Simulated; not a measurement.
# Mn2F6Cs2, PBE: a self-consistent calculation at fixed positions

Program: an electronic-structure code (development build), plane waves with its own PAW datasets. The cell is a known structure type with other elements put in, at an estimated volume. It was generated, and needn't be a real material.

## Input

Lengths are in Å, energies in eV and positions fractional. Keys for the starting density, mixing and convergence are left out.

```yaml
crystal:
  lattice:
    - [0.0, 4.30380236, 4.30380236]
    - [4.30380236, 0.0, 4.30380236]
    - [4.30380236, 4.30380236, 0.0]
  atoms:
    - { symbol: Mn, position: [0.0, 0.0, 0.0], spin: 5.0 }
    - { symbol: Mn, position: [0.5, 0.5, 0.5], spin: -5.0 }
    - { symbol: F, position: [0.75, 0.25, 0.25] }
    - { symbol: F, position: [0.25, 0.75, 0.75] }
    - { symbol: F, position: [0.25, 0.75, 0.25] }
    - { symbol: F, position: [0.75, 0.25, 0.75] }
    - { symbol: F, position: [0.25, 0.25, 0.75] }
    - { symbol: F, position: [0.75, 0.75, 0.25] }
    - { symbol: Cs, position: [0.25, 0.25, 0.25] }
    - { symbol: Cs, position: [0.75, 0.75, 0.75] }
kpoints:
  mp_grid: { grid: [4, 4, 4], shift: [0.0, 0.0, 0.0] }
magnetization:
  spin_polarized: true
scf:
  occupations: { method: fermi_dirac, width: 0.0114 }
hamiltonian:
  pseudopotentials: { kind: paw }
  xc: pbe
basis:
  ecutwfc: 420
```

## Result

- Free energy: -23997.9724 eV per cell, -2399.7972 eV per atom (its zero depends on the PAW datasets)
- Energy extrapolated to zero smearing: -23997.9724 eV per cell
- Valence electrons: 90
- k-points at the start of the run: 8
- Spin: collinear
- Total spin moment of the cell: about 0.0 μB

Electrons near each atom are the smooth valence density's integral over a sphere (radii in Å: Mn 1.40, F 0.96, Cs 1.40). The spheres may overlap, only waves up to 11 Å⁻¹ are summed, and the values aren't ionic charges. The spin moments are the program's own, from other spheres that don't overlap.

| Atom | Electrons | Spin moment, μB |
|---|---|---|
| Mn 1 | 14.03 | 4.17 |
| Mn 2 | 14.03 | -4.17 |
| F 3 | 6.71 | 0.00 |
| F 4 | 6.71 | 0.00 |
| F 5 | 6.71 | 0.00 |
| F 6 | 6.71 | 0.00 |
| F 7 | 6.71 | 0.00 |
| F 8 | 6.71 | 0.00 |
| Cs 9 | 6.74 | 0.00 |
| Cs 10 | 6.74 | 0.00 |

Long-wave Fourier components of the smooth valence density, as its integral over the cell times exp(-iG·r), in electrons:

| h k l | d, Å | Re | Im |
|---|---|---|---|
| 0 1 1 | 4.304 | 26.6 | 0.00 |
| 1 0 1 | 4.304 | 26.6 | 0.00 |
| 1 1 0 | 4.304 | 26.6 | 0.00 |
| 1 2 1 | 3.043 | 15.8 | 0.00 |
| 2 1 1 | 3.043 | 15.8 | 0.00 |
| 0 1 -1 | 3.043 | 15.8 | 0.00 |
| 1 0 -1 | 3.043 | 15.8 | 0.00 |
| 1 1 2 | 3.043 | 15.8 | 0.00 |
| 1 -1 0 | 3.043 | 15.8 | 0.00 |
| 0 0 2 | 2.485 | -14.6 | 0.00 |
| 0 2 0 | 2.485 | -14.6 | 0.00 |
| 2 0 0 | 2.485 | -14.6 | 0.00 |
| 2 2 2 | 2.485 | -14.6 | 0.00 |
| 0 2 2 | 2.152 | 44.2 | 0.00 |

This state isn't known to be the ground state.
